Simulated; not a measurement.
# O2Cs2Cu2, a composed functional: a self-consistent calculation at fixed positions

Program: an electronic-structure code (development build), plane waves with its own PAW datasets. The cell is strained, with displaced atoms. It was generated, and needn't be a real material.

## Input

Lengths are in Å, energies in eV and positions fractional. Keys for the starting density, mixing and convergence are left out.

```yaml
crystal:
  lattice:
    - [-5.045768, 0.009827, 0.013574]
    - [-0.015743, -0.00779, 5.833255]
    - [-0.017763, 5.065322, 2.909868]
  atoms:
    - { symbol: O, position: [0.749092, 0.125749, 0.738142] }
    - { symbol: O, position: [0.253441, 0.869853, 0.264872] }
    - { symbol: Cs, position: [0.753734, 0.677111, 0.647442] }
    - { symbol: Cs, position: [0.247315, 0.326539, 0.345142] }
    - { symbol: Cu, position: [0.995936, 0.008907, 0.002812] }
    - { symbol: Cu, position: [0.499988, 0.003351, 0.001382] }
kpoints:
  mp_grid: { grid: [2, 2, 2], shift: [0, 0, 0] }
magnetization:
  spin_polarized: false
scf:
  occupations: { method: fermi_dirac }
hamiltonian:
  pseudopotentials: { kind: paw }
  xc: { preset: r2scan0, exx: 0.09 }
basis:
  ecutwfc: 500
```

## Result

The hybrid ran on the mesh above. Its free energy and density were then corrected to a 4×4×4 mesh, by adding the change that an r2SCAN run showed between the two meshes.

- Free energy: -25770.8864 eV per cell, -4295.1477 eV per atom (its zero depends on the PAW datasets)
- Valence electrons: 68
- k-points at the start of the run: 8
- Spin: not polarised

Electrons near each atom are the smooth valence density's integral over a sphere (radii in Å: O 0.95, Cs 1.40, Cu 1.40). The spheres may overlap, only waves up to 11 Å⁻¹ are summed, and the values aren't ionic charges.

| Atom | Electrons |
|---|---|
| O 1 | 5.69 |
| O 2 | 5.69 |
| Cs 3 | 6.69 |
| Cs 4 | 6.69 |
| Cu 5 | 19.10 |
| Cu 6 | 19.21 |

Long-wave Fourier components of the smooth valence density, as the integral over the cell of the density times exp(-iG·r), in electrons:

| h k l | d, Å | Re | Im |
|---|---|---|---|
| 0 0 1 | 5.069 | 26.3 | -0.60 |
| 0 1 0 | 5.062 | 36.8 | -1.15 |
| 0 1 1 | 5.050 | 36.2 | -1.81 |
| 1 0 0 | 5.046 | 0.08 | 0.44 |
| 1 0 1 | 3.583 | -16.8 | 0.30 |
| 1 1 1 | 3.581 | -0.53 | -0.20 |
| 1 1 0 | 3.579 | -0.16 | 0.01 |
| 1 0 -1 | 3.569 | 16.5 | 0.38 |
| 1 -1 0 | 3.569 | -0.24 | 1.16 |
| 1 -1 -1 | 3.558 | 0.17 | 1.09 |
| 0 1 -1 | 2.928 | 27.4 | -1.09 |
| 0 1 2 | 2.921 | 27.0 | -1.64 |
| 0 2 1 | 2.917 | 43.0 | -2.43 |
| 0 0 2 | 2.535 | 17.7 | -0.62 |

This state isn't known to be the ground state.
